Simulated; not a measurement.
# ZrTi, PBE: a self-consistent calculation at fixed positions

Program: an electronic-structure code (development build), plane waves with its own PAW datasets. The cell is a known structure type with other elements put in, then strained and with its atoms displaced. It was generated, and needn't be a real material.

## Input

Lengths are in Å, energies in eV and positions fractional. Keys for the starting density, mixing and convergence are left out.

```yaml
crystal:
  lattice:
    - [3.308914, -0.027965, 0.029021]
    - [-0.027965, 3.313543, -0.035523]
    - [0.029021, -0.035523, 3.328442]
  atoms:
    - { symbol: Zr, position: [0.986285, 0.945744, 0.024882] }
    - { symbol: Ti, position: [0.593547, 0.47014, 0.539702] }
kpoints:
  mp_grid: { grid: [5, 5, 5], shift: [0.0, 0.0, 0.0] }
magnetization:
  spin_polarized: false
scf:
  occupations: { method: fermi_dirac }
  lower_state_search: "off"
hamiltonian:
  pseudopotentials: { kind: paw }
  xc: pbe
basis:
  ecutwfc: 420
```

## Result

- Free energy: -6682.8913 eV per cell, -3341.4457 eV per atom (its zero depends on the PAW datasets)
- Energy extrapolated to zero smearing: -6682.8422 eV per cell
- Valence electrons: 24
- k-points at the start of the run: 63
- Spin: not polarised

Electrons near each atom are the smooth valence density's integral over a sphere (radii in Å: Zr 1.40, Ti 1.40). The spheres may overlap, only waves up to 11 Å⁻¹ are summed, and the values aren't ionic charges.

| Atom | Electrons |
|---|---|
| Zr 1 | 10.38 |
| Ti 2 | 11.14 |

Long-wave Fourier components of the smooth valence density, as its integral over the cell times exp(-iG·r), in electrons:

| h k l | d, Å | Re | Im |
|---|---|---|---|
| 0 0 1 | 3.328 | -1.06 | 0.92 |
| 0 1 0 | 3.313 | -1.48 | 0.75 |
| 1 0 0 | 3.308 | 0.07 | 4.98 |
| 0 1 -1 | 2.373 | 9.09 | 4.53 |
| 1 0 1 | 2.366 | 8.19 | -4.66 |
| 1 -1 0 | 2.361 | 8.30 | -5.17 |
| 1 0 -1 | 2.326 | 9.46 | -0.91 |
| 0 1 1 | 2.323 | 9.79 | 0.40 |
| 1 1 0 | 2.322 | 9.05 | -0.53 |
| 1 -1 1 | 1.951 | 0.32 | 2.75 |
| 1 1 -1 | 1.907 | -2.07 | 2.23 |
| 1 1 1 | 1.901 | -0.84 | 3.45 |
| 1 -1 -1 | 1.901 | -1.06 | 1.97 |
| 0 0 2 | 1.664 | 5.18 | -2.40 |

This state isn't known to be the ground state.
